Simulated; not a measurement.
# H4La4S4Rb2, a composed functional: a self-consistent calculation at fixed positions

Program: an electronic-structure code (development build), plane waves with its own PAW datasets. The cell is a stack of two films. It was generated, and needn't be a real material.

## Input

Lengths are in Å, energies in eV and positions fractional. Keys for the starting density, mixing and convergence are left out.

```yaml
crystal:
  lattice:
    - [4.238918, 0.021742, -0.152472]
    - [2.100628, -3.600482, -0.15431]
    - [-0.837531, 0.495206, 22.548734]
  atoms:
    - { symbol: H, position: [0.769345, 0.640069, 0.095223] }
    - { symbol: H, position: [0.17266, 0.923789, 0.232087] }
    - { symbol: H, position: [0.121318, 0.965209, 0.030872] }
    - { symbol: H, position: [0.458399, 0.325016, 0.17091] }
    - { symbol: La, position: [0.374817, 0.301331, 0.079155] }
    - { symbol: La, position: [0.701701, 0.627987, 0.209636] }
    - { symbol: La, position: [0.180548, 0.585875, 0.49747] }
    - { symbol: La, position: [0.615283, 0.847511, 0.866597] }
    - { symbol: S, position: [0.552805, 0.898962, 0.575175] }
    - { symbol: S, position: [0.931741, 0.268302, 0.930979] }
    - { symbol: S, position: [0.872945, 0.245679, 0.425867] }
    - { symbol: S, position: [0.195232, 0.577934, 0.791562] }
    - { symbol: Rb, position: [0.563969, 0.859957, 0.335894] }
    - { symbol: Rb, position: [0.887882, 0.247547, 0.684922] }
kpoints:
  mp_grid: { grid: [5, 5, 1], shift: [0.5, 0.0, 0.0] }
magnetization:
  spin_polarized: false
scf:
  occupations: { method: fermi_dirac, width: 0.0176 }
  lower_state_search: "off"
hamiltonian:
  pseudopotentials: { kind: paw }
  xc: { exchange: r2scan, correlation: pbesol }
basis:
  ecutwfc: 500
```

## Result

- Free energy: -35385.5266 eV per cell, -2527.5376 eV per atom (its zero depends on the PAW datasets)
- Energy extrapolated to zero smearing: -35385.5261 eV per cell
- Valence electrons: 90
- k-points at the start of the run: 13
- Spin: not polarised

Electrons near each atom are the smooth valence density's integral over a sphere (radii in Å: H 0.66, La 1.40, S 1.32, Rb 1.40). The spheres may overlap, only waves up to 11 Å⁻¹ are summed, and the values aren't ionic charges.

| Atom | Electrons |
|---|---|
| H 1 | 0.68 |
| H 2 | 0.68 |
| H 3 | 0.62 |
| H 4 | 0.74 |
| La 5 | 8.12 |
| La 6 | 8.28 |
| La 7 | 8.11 |
| La 8 | 8.19 |
| S 9 | 5.34 |
| S 10 | 5.43 |
| S 11 | 5.46 |
| S 12 | 5.39 |
| Rb 13 | 7.56 |
| Rb 14 | 7.48 |

Long-wave Fourier components of the smooth valence density, as its integral over the cell times exp(-iG·r), in electrons:

| h k l | d, Å | Re | Im |
|---|---|---|---|
| 0 0 1 | 22.488 | -0.68 | -1.49 |
| 0 0 2 | 11.244 | 1.22 | 3.12 |
| 0 0 3 | 7.496 | -11.9 | 0.45 |
| 0 0 4 | 5.622 | -3.90 | 0.14 |
| 0 0 5 | 4.497 | -8.12 | -5.72 |
| 0 0 6 | 3.748 | 0.02 | -10.1 |
| 1 0 0 | 3.670 | -3.79 | 6.48 |
| 1 0 -1 | 3.646 | -4.82 | -8.34 |
| 1 1 -1 | 3.632 | -1.02 | -4.17 |
| 1 1 0 | 3.629 | -8.67 | -6.19 |
| 0 1 0 | 3.609 | -3.27 | 1.83 |
| 1 0 1 | 3.599 | -1.52 | 7.67 |
| 0 1 -1 | 3.588 | -4.85 | -5.62 |
| 1 1 -2 | 3.543 | -2.55 | 9.80 |

This state isn't known to be the ground state.
